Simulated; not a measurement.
# PdIn2, PBE: a self-consistent calculation at fixed positions

Program: an electronic-structure code (development build), plane waves with its own PAW datasets. The cell is a known structure type with other elements put in, then strained and with its atoms displaced. It was generated, and needn't be a real material.

## Input

Lengths are in Å, energies in eV and positions fractional. Keys for the starting density, mixing and convergence are left out.

```yaml
crystal:
  lattice:
    - [0.068352, 3.039313, 2.938433]
    - [3.251707, 0.013915, 2.99287]
    - [3.269624, 3.111666, -0.004001]
  atoms:
    - { symbol: Pd, position: [0.020635, 0.034491, 0.997411] }
    - { symbol: In, position: [0.173937, 0.224404, 0.275734] }
    - { symbol: In, position: [0.786062, 0.777546, 0.733935] }
kpoints:
  mp_grid: { grid: [5, 5, 5], shift: [0.0, 0.5, 0.5] }
magnetization:
  spin_polarized: false
scf:
  occupations: { method: fermi_dirac }
  lower_state_search: "off"
hamiltonian:
  pseudopotentials: { kind: paw }
  xc: pbe
basis:
  ecutwfc: 420
```

## Result

- Free energy: -18167.7854 eV per cell, -6055.9285 eV per atom (its zero depends on the PAW datasets)
- Energy extrapolated to zero smearing: -18167.7679 eV per cell
- Valence electrons: 44
- k-points at the start of the run: 63
- Spin: not polarised

Electrons near each atom are the smooth valence density's integral over a sphere (radii in Å: Pd 1.40, In 1.40). The spheres may overlap, only waves up to 11 Å⁻¹ are summed, and the values aren't ionic charges.

| Atom | Electrons |
|---|---|
| Pd 1 | 17.72 |
| In 2 | 11.88 |
| In 3 | 11.74 |

Long-wave Fourier components of the smooth valence density, as its integral over the cell times exp(-iG·r), in electrons:

| h k l | d, Å | Re | Im |
|---|---|---|---|
| 0 0 1 | 3.594 | 10.9 | 0.29 |
| 1 1 1 | 3.585 | 5.92 | -4.92 |
| 0 1 0 | 3.570 | 15.7 | -2.86 |
| 1 0 0 | 3.485 | 18.7 | -0.96 |
| 0 1 1 | 3.225 | -3.92 | -1.89 |
| 1 0 1 | 3.067 | -3.14 | -2.79 |
| 1 1 0 | 2.967 | -1.97 | -5.49 |
| 1 1 2 | 2.254 | 18.9 | -2.07 |
| 1 2 1 | 2.202 | 16.3 | -3.64 |
| 1 -1 0 | 2.192 | 18.9 | 2.13 |
| 1 0 -1 | 2.166 | 17.4 | 0.26 |
| 0 1 -1 | 2.154 | 17.9 | -1.64 |
| 2 1 1 | 2.112 | 14.4 | -1.95 |
| 1 2 2 | 1.941 | 9.78 | -3.35 |

This state isn't known to be the ground state.
